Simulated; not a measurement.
# O, r2SCAN: a self-consistent calculation at fixed positions

Program: an electronic-structure code (development build), plane waves with its own PAW datasets. The system is an isolated atom, molecule or cluster in a periodic box.

## Input

Lengths are in Å, energies in eV and positions fractional. Keys for the starting density, mixing and convergence are left out.

```yaml
crystal:
  lattice:
    - [11.006208, 0.0, 0.0]
    - [0.0, 9.825983, 0.0]
    - [0.0, 0.0, 9.088889]
  atoms:
    - { symbol: O, position: [0.224922, 0.720176, 0.452013] }
kpoints:
  mp_grid: { grid: [1, 1, 1], shift: [0.0, 0.0, 0.0] }
magnetization:
  spin_polarized: false
scf:
  occupations: { method: fermi_dirac, width: 0.0373 }
  lower_state_search: "off"
hamiltonian:
  pseudopotentials: { kind: paw }
  xc: r2scan
basis:
  ecutwfc: 500
```

## Result

- Free energy: -560.4047 eV per cell, -560.4047 eV per atom (its zero depends on the PAW datasets)
- Energy extrapolated to zero smearing: -560.3335 eV per cell
- Valence electrons: 6
- k-points at the start of the run: 1
- Spin: not polarised

Electrons near each atom are the smooth valence density's integral over a sphere (radii in Å: O 0.95). The spheres may overlap, only waves up to 11 Å⁻¹ are summed, and the values aren't ionic charges.

| Atom | Electrons |
|---|---|
| O 1 | 5.02 |

Long-wave Fourier components of the smooth valence density, as its integral over the cell times exp(-iG·r), in electrons:

| h k l | d, Å | Re | Im |
|---|---|---|---|
| 1 0 0 | 11.006 | 0.91 | -5.75 |
| 0 1 0 | 9.826 | -1.08 | 5.68 |
| 0 0 1 | 9.089 | -5.49 | -1.71 |
| 1 1 0 | 7.330 | 5.29 | 1.90 |
| 1 -1 0 | 7.330 | -5.62 | 0.17 |
| 1 0 1 | 7.008 | -2.48 | 5.01 |
| 1 0 -1 | 7.008 | 0.80 | 5.53 |
| 0 1 1 | 6.672 | 2.61 | -4.90 |
| 0 1 -1 | 6.672 | -0.63 | -5.51 |
| 1 1 1 | 5.706 | -4.31 | -3.25 |
| 1 1 -1 | 5.706 | -5.39 | -0.23 |
| 1 -1 1 | 5.706 | 5.20 | 1.45 |
| 1 -1 -1 | 5.706 | 5.10 | -1.76 |
| 2 0 0 | 5.503 | -5.09 | -1.66 |

This state isn't known to be the ground state.
